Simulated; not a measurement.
# TmIrAl4Si, r2SCAN: a self-consistent calculation at fixed positions

Program: an electronic-structure code (development build), plane waves with its own PAW datasets. The cell is a crystal's, with a point defect. It was generated, and needn't be a real material.

## Input

Lengths are in Å, energies in eV and positions fractional. Keys for the starting density, mixing and convergence are left out.

```yaml
crystal:
  lattice:
    - [4.192775, -0.020141, 0.013419]
    - [-0.020141, 4.225738, 0.055715]
    - [0.026458, 0.109849, 7.810143]
  atoms:
    - { symbol: Tm, position: [0.005311, 0.03218, 0.486357] }
    - { symbol: Ir, position: [0.951396, 0.909085, 0.004886] }
    - { symbol: Al, position: [0.044039, 0.508289, 0.144885] }
    - { symbol: Al, position: [0.506067, 0.971197, 0.19241] }
    - { symbol: Al, position: [0.02249, 0.4791, 0.817318] }
    - { symbol: Al, position: [0.533053, 0.958672, 0.819756] }
    - { symbol: Si, position: [0.480509, 0.475992, 0.661371] }
kpoints:
  mp_grid: { grid: [4, 4, 3], shift: [0.0, 0.5, 0.5] }
magnetization:
  spin_polarized: false
scf:
  occupations: { method: fermi_dirac }
  lower_state_search: standard
hamiltonian:
  pseudopotentials: { kind: paw }
  xc: r2scan
basis:
  ecutwfc: 500
```

## Result

- Free energy: -27672.0991 eV per cell, -3953.1570 eV per atom (its zero depends on the PAW datasets)
- Energy extrapolated to zero smearing: -27671.9100 eV per cell
- Valence electrons: 56
- k-points at the start of the run: 24
- Spin: not polarised

Electrons near each atom are the smooth valence density's integral over a sphere (radii in Å: Tm 1.40, Ir 1.40, Al 1.40, Si 1.40). The spheres may overlap, only waves up to 11 Å⁻¹ are summed, and the values aren't ionic charges.

| Atom | Electrons |
|---|---|
| Tm 1 | 20.81 |
| Ir 2 | 16.61 |
| Al 3 | 2.86 |
| Al 4 | 2.17 |
| Al 5 | 2.52 |
| Al 6 | 2.47 |
| Si 7 | 3.54 |

Long-wave Fourier components of the smooth valence density, as its integral over the cell times exp(-iG·r), in electrons:

| h k l | d, Å | Re | Im |
|---|---|---|---|
| 0 0 1 | 7.808 | -3.13 | 0.75 |
| 0 1 0 | 4.224 | 26.7 | 3.49 |
| 1 0 0 | 4.193 | 28.5 | 2.79 |
| 0 0 2 | 3.904 | 26.7 | 0.53 |
| 0 1 1 | 3.759 | -6.15 | 6.92 |
| 1 0 1 | 3.704 | -4.77 | 1.13 |
| 1 0 -1 | 3.683 | -4.76 | 7.40 |
| 0 1 -1 | 3.674 | -6.60 | 13.9 |
| 1 -1 0 | 2.990 | 24.4 | 0.56 |
| 1 1 0 | 2.961 | 20.7 | 4.48 |
| 0 1 2 | 2.907 | 24.1 | 5.33 |
| 1 0 2 | 2.867 | 24.9 | 5.18 |
| 1 0 -2 | 2.848 | 24.6 | -0.12 |
| 0 1 -2 | 2.829 | 22.1 | -0.82 |

This state isn't known to be the ground state.
